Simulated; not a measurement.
# Se2Ti2, PBE: a self-consistent calculation at fixed positions

Program: an electronic-structure code (development build), plane waves with its own PAW datasets. The cell is strained, with displaced atoms. It was generated, and needn't be a real material.

## Input

Lengths are in Å, energies in eV and positions fractional. Keys for the starting density, mixing and convergence are left out.

```yaml
crystal:
  lattice:
    - [1.81393, 3.141062, -0.061324]
    - [-1.747208, 3.10254, -0.015508]
    - [-0.07683, -0.074387, 6.00707]
  atoms:
    - { symbol: Se, position: [0.003712, 0.043344, 0.02183] }
    - { symbol: Se, position: [0.049936, 0.004356, 0.51255] }
    - { symbol: Ti, position: [0.278725, 0.344096, 0.231608] }
    - { symbol: Ti, position: [0.688387, 0.66234, 0.746794] }
kpoints:
  mp_grid: { grid: [6, 6, 3], shift: [0.5, 0.5, 0.5] }
magnetization:
  spin_polarized: false
scf:
  occupations: { method: fermi_dirac, width: 0.0289 }
  lower_state_search: "off"
hamiltonian:
  pseudopotentials: { kind: paw }
  xc: pbe
basis:
  ecutwfc: 420
```

## Result

- Free energy: -15939.4941 eV per cell, -3984.8735 eV per atom (its zero depends on the PAW datasets)
- Energy extrapolated to zero smearing: -15939.4891 eV per cell
- Valence electrons: 56
- k-points at the start of the run: 54
- Spin: not polarised

Electrons near each atom are the smooth valence density's integral over a sphere (radii in Å: Se 1.40, Ti 1.40). The spheres may overlap, only waves up to 11 Å⁻¹ are summed, and the values aren't ionic charges.

| Atom | Electrons |
|---|---|
| Se 1 | 15.60 |
| Se 2 | 15.44 |
| Ti 3 | 11.32 |
| Ti 4 | 11.11 |

Long-wave Fourier components of the smooth valence density, as its integral over the cell times exp(-iG·r), in electrons:

| h k l | d, Å | Re | Im |
|---|---|---|---|
| 0 0 1 | 6.004 | 0.90 | -0.76 |
| 1 1 0 | 3.121 | 11.3 | -7.91 |
| 1 0 0 | 3.120 | 17.6 | -4.21 |
| 0 1 0 | 3.064 | 13.6 | -3.17 |
| 0 0 2 | 3.002 | 6.73 | -6.74 |
| 1 0 -1 | 2.808 | 13.4 | 4.11 |
| 1 1 -1 | 2.797 | -10.6 | 0.86 |
| 1 1 1 | 2.742 | 9.55 | 1.44 |
| 0 1 1 | 2.740 | -12.5 | -3.62 |
| 1 0 1 | 2.731 | -12.3 | -0.03 |
| 0 1 -1 | 2.719 | 10.8 | -2.90 |
| 1 0 -2 | 2.201 | 20.8 | 0.67 |
| 1 1 -2 | 2.190 | 23.2 | -2.05 |
| 0 1 2 | 2.155 | 20.2 | -5.36 |

This state isn't known to be the ground state.
